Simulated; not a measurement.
# Cd2Br6Sr2, HSE06: a self-consistent calculation at fixed positions

Program: an electronic-structure code (development build), plane waves with its own PAW datasets. The cell is a known structure type with other elements put in, then strained and with its atoms displaced. It was generated, and needn't be a real material.

## Input

Lengths are in Å, energies in eV and positions fractional. Keys for the starting density, mixing and convergence are left out.

```yaml
crystal:
  lattice:
    - [3.400674, 5.81385, 0.02994]
    - [-3.422498, 5.826451, 0.099469]
    - [-0.059757, 0.064213, 5.657935]
  atoms:
    - { symbol: Cd, position: [0.995186, 0.011593, 0.990305] }
    - { symbol: Cd, position: [0.995422, 0.007438, 0.496519] }
    - { symbol: Br, position: [0.190274, 0.617213, 0.263483] }
    - { symbol: Br, position: [0.383442, 0.808697, 0.740121] }
    - { symbol: Br, position: [0.184328, 0.200493, 0.249992] }
    - { symbol: Br, position: [0.827423, 0.377522, 0.750493] }
    - { symbol: Br, position: [0.613651, 0.19421, 0.23934] }
    - { symbol: Br, position: [0.802571, 0.80734, 0.741196] }
    - { symbol: Sr, position: [0.661933, 0.671945, 0.250629] }
    - { symbol: Sr, position: [0.326771, 0.32688, 0.742897] }
kpoints:
  mp_grid: { grid: [2, 2, 2], shift: [0, 0, 0] }
magnetization:
  spin_polarized: false
scf:
  occupations: { method: fermi_dirac }
hamiltonian:
  pseudopotentials: { kind: paw }
  xc: hse06
basis:
  ecutwfc: 420
```

## Result

The hybrid ran on the mesh above. Its free energy and density were then corrected to a 3×3×3 mesh, by adding the change that a PBE run showed between the two meshes.

- Free energy: -40326.3716 eV per cell, -4032.6372 eV per atom (its zero depends on the PAW datasets)
- Valence electrons: 102
- k-points at the start of the run: 8
- Spin: not polarised

Electrons near each atom are the smooth valence density's integral over a sphere (radii in Å: Cd 1.40, Br 1.40, Sr 1.40). The spheres may overlap, only waves up to 11 Å⁻¹ are summed, and the values aren't ionic charges.

| Atom | Electrons |
|---|---|
| Cd 1 | 19.05 |
| Cd 2 | 19.04 |
| Br 3 | 6.27 |
| Br 4 | 6.28 |
| Br 5 | 6.31 |
| Br 6 | 6.32 |
| Br 7 | 6.28 |
| Br 8 | 6.29 |
| Sr 9 | 7.96 |
| Sr 10 | 7.97 |

Long-wave Fourier components of the smooth valence density, as its integral over the cell times exp(-iG·r), in electrons:

| h k l | d, Å | Re | Im |
|---|---|---|---|
| 0 1 0 | 5.894 | 27.8 | -2.38 |
| 1 0 0 | 5.877 | 28.3 | 0.59 |
| 1 1 0 | 5.819 | 26.3 | -1.64 |
| 0 0 1 | 5.656 | -1.12 | 0.68 |
| 0 1 1 | 4.142 | 0.70 | -0.17 |
| 1 1 1 | 4.102 | 0.69 | -0.80 |
| 1 0 -1 | 4.088 | -0.44 | -0.41 |
| 1 0 1 | 4.062 | 0.25 | 1.91 |
| 0 1 -1 | 4.023 | -0.17 | -2.21 |
| 1 1 -1 | 4.011 | -0.20 | -0.37 |
| 1 -1 0 | 3.411 | 33.8 | 3.78 |
| 1 2 0 | 3.377 | 34.1 | -2.00 |
| 2 1 0 | 3.367 | 33.9 | -0.30 |
| 1 -1 -1 | 2.948 | -0.11 | -0.27 |

This state isn't known to be the ground state.
